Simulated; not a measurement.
# Si2Tb, PBE +U: a self-consistent calculation at fixed positions

Program: an electronic-structure code (development build), plane waves with its own PAW datasets. The cell is a known structure type with other elements put in, then strained and with its atoms displaced. It was generated, and needn't be a real material.

## Input

Lengths are in Å, energies in eV and positions fractional. Keys for the starting density, mixing and convergence are left out.

```yaml
crystal:
  lattice:
    - [3.790137, -0.059042, -0.026502]
    - [-1.9462, 3.353117, 0.06673]
    - [-0.031265, 0.072853, 4.461446]
  atoms:
    - { symbol: Si, position: [0.324613, 0.647954, 0.487451] }
    - { symbol: Si, position: [0.663106, 0.342179, 0.495367] }
    - { symbol: Tb, position: [0.965047, 0.974485, 0.990968] }
kpoints:
  mp_grid: { grid: [6, 5, 4], shift: [0.0, 0.0, 0.5] }
magnetization:
  spin_polarized: false
scf:
  occupations: { method: fermi_dirac, width: 0.1218 }
hamiltonian:
  pseudopotentials: { kind: paw }
  xc: pbe
  hubbard:
    projectors: all-electron-ortho-atomic
    sites: [{ species: Tb, l: f, u_eff: 4.32 }]
basis:
  ecutwfc: 420
```

## Result

- Free energy: -11209.9140 eV per cell, -3736.6380 eV per atom (its zero depends on the PAW datasets)
- Energy extrapolated to zero smearing: -11209.8386 eV per cell
- Valence electrons: 27
- k-points at the start of the run: 60
- Spin: not polarised

Electrons near each atom are the smooth valence density's integral over a sphere (radii in Å: Si 1.40, Tb 1.40). The spheres may overlap, only waves up to 11 Å⁻¹ are summed, and the values aren't ionic charges.

| Atom | Electrons |
|---|---|
| Si 1 | 3.93 |
| Si 2 | 3.92 |
| Tb 3 | 16.86 |

Eigenvalues of the Hubbard occupation matrices (for one spin):

- Tb 3 4f: 0.03 0.04 0.16 1.00 1.00 1.00 1.00

Long-wave Fourier components of the smooth valence density, as its integral over the cell times exp(-iG·r), in electrons:

| h k l | d, Å | Re | Im |
|---|---|---|---|
| 0 0 1 | 4.459 | 10.1 | 0.59 |
| 1 -1 0 | 3.335 | 11.2 | 0.73 |
| 0 1 0 | 3.321 | 10.6 | 1.95 |
| 1 0 0 | 3.248 | 10.6 | 2.63 |
| 1 -1 -1 | 2.707 | 11.3 | 0.00 |
| 0 1 1 | 2.705 | 11.4 | 2.37 |
| 1 -1 1 | 2.636 | 10.9 | 1.24 |
| 1 0 1 | 2.631 | 10.6 | 2.88 |
| 0 1 -1 | 2.624 | 11.0 | 1.05 |
| 1 0 -1 | 2.620 | 10.9 | 1.66 |
| 0 0 2 | 2.230 | 9.16 | 1.04 |
| 1 -2 0 | 1.938 | 7.24 | -0.74 |
| 2 -1 0 | 1.894 | 6.65 | 1.95 |
| 1 1 0 | 1.887 | 6.40 | 2.60 |

This state isn't known to be the ground state.
